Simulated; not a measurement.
# S6B2Tl2, PBE: a self-consistent calculation at fixed positions

Program: an electronic-structure code (development build), plane waves with its own PAW datasets. The cell is a known structure type with other elements put in, then strained and with its atoms displaced. It was generated, and needn't be a real material.

## Input

Lengths are in Å, energies in eV and positions fractional. Keys for the starting density, mixing and convergence are left out.

```yaml
crystal:
  lattice:
    - [-2.686284, 0.017335, 6.137948]
    - [5.941504, -0.06483, 0.054031]
    - [1.563954, 5.751872, 3.084132]
  atoms:
    - { symbol: S, position: [0.086404, 0.104303, 0.858628] }
    - { symbol: S, position: [0.951434, 0.472304, 0.135263] }
    - { symbol: B, position: [0.725346, 0.809972, 0.051098] }
    - { symbol: B, position: [0.768029, 0.343837, 0.964798] }
    - { symbol: S, position: [0.510128, 0.956946, 0.111621] }
    - { symbol: S, position: [0.629327, 0.572831, 0.888617] }
    - { symbol: S, position: [0.695792, 0.574809, 0.335078] }
    - { symbol: S, position: [0.025852, 0.414169, 0.66306] }
    - { symbol: Tl, position: [0.118064, 0.085016, 0.350244] }
    - { symbol: Tl, position: [0.472648, 0.93323, 0.649524] }
kpoints:
  mp_grid: { grid: [4, 4, 3], shift: [0.5, 0.0, 0.5] }
magnetization:
  spin_polarized: false
scf:
  occupations: { method: cold, width: 0.015 }
  lower_state_search: "off"
hamiltonian:
  pseudopotentials: { kind: paw }
  xc: pbe
basis:
  ecutwfc: 420
```

## Result

- Free energy: -28615.5916 eV per cell, -2861.5592 eV per atom (its zero depends on the PAW datasets)
- Energy extrapolated to zero smearing: -28615.5916 eV per cell
- Valence electrons: 68
- k-points at the start of the run: 24
- Spin: not polarised

Electrons near each atom are the smooth valence density's integral over a sphere (radii in Å: S 1.32, B 1.15, Tl 1.40). The spheres may overlap, only waves up to 11 Å⁻¹ are summed, and the values aren't ionic charges.

| Atom | Electrons |
|---|---|
| S 1 | 5.28 |
| S 2 | 5.35 |
| B 3 | 2.97 |
| B 4 | 2.96 |
| S 5 | 5.48 |
| S 6 | 5.43 |
| S 7 | 5.36 |
| S 8 | 5.29 |
| Tl 9 | 11.15 |
| Tl 10 | 11.14 |

Long-wave Fourier components of the smooth valence density, as its integral over the cell times exp(-iG·r), in electrons:

| h k l | d, Å | Re | Im |
|---|---|---|---|
| 0 0 1 | 5.774 | 0.60 | -0.13 |
| 1 0 0 | 5.445 | 0.85 | 2.04 |
| 1 0 1 | 5.428 | 0.51 | 1.58 |
| 1 -1 0 | 5.233 | -0.13 | 0.13 |
| 0 1 0 | 4.981 | 9.10 | -1.37 |
| 0 1 1 | 4.898 | -9.07 | 1.78 |
| 1 -1 1 | 3.912 | -6.00 | -9.32 |
| 1 -1 -1 | 3.844 | 5.66 | 8.85 |
| 1 1 1 | 3.468 | -0.04 | 0.01 |
| 1 0 -1 | 3.271 | -0.83 | 13.3 |
| 1 0 2 | 3.259 | -0.68 | 13.5 |
| 0 1 -1 | 3.180 | -3.86 | 0.38 |
| 2 -1 1 | 3.175 | -11.4 | 2.44 |
| 2 -1 0 | 3.160 | 11.9 | -2.76 |

This state isn't known to be the ground state.
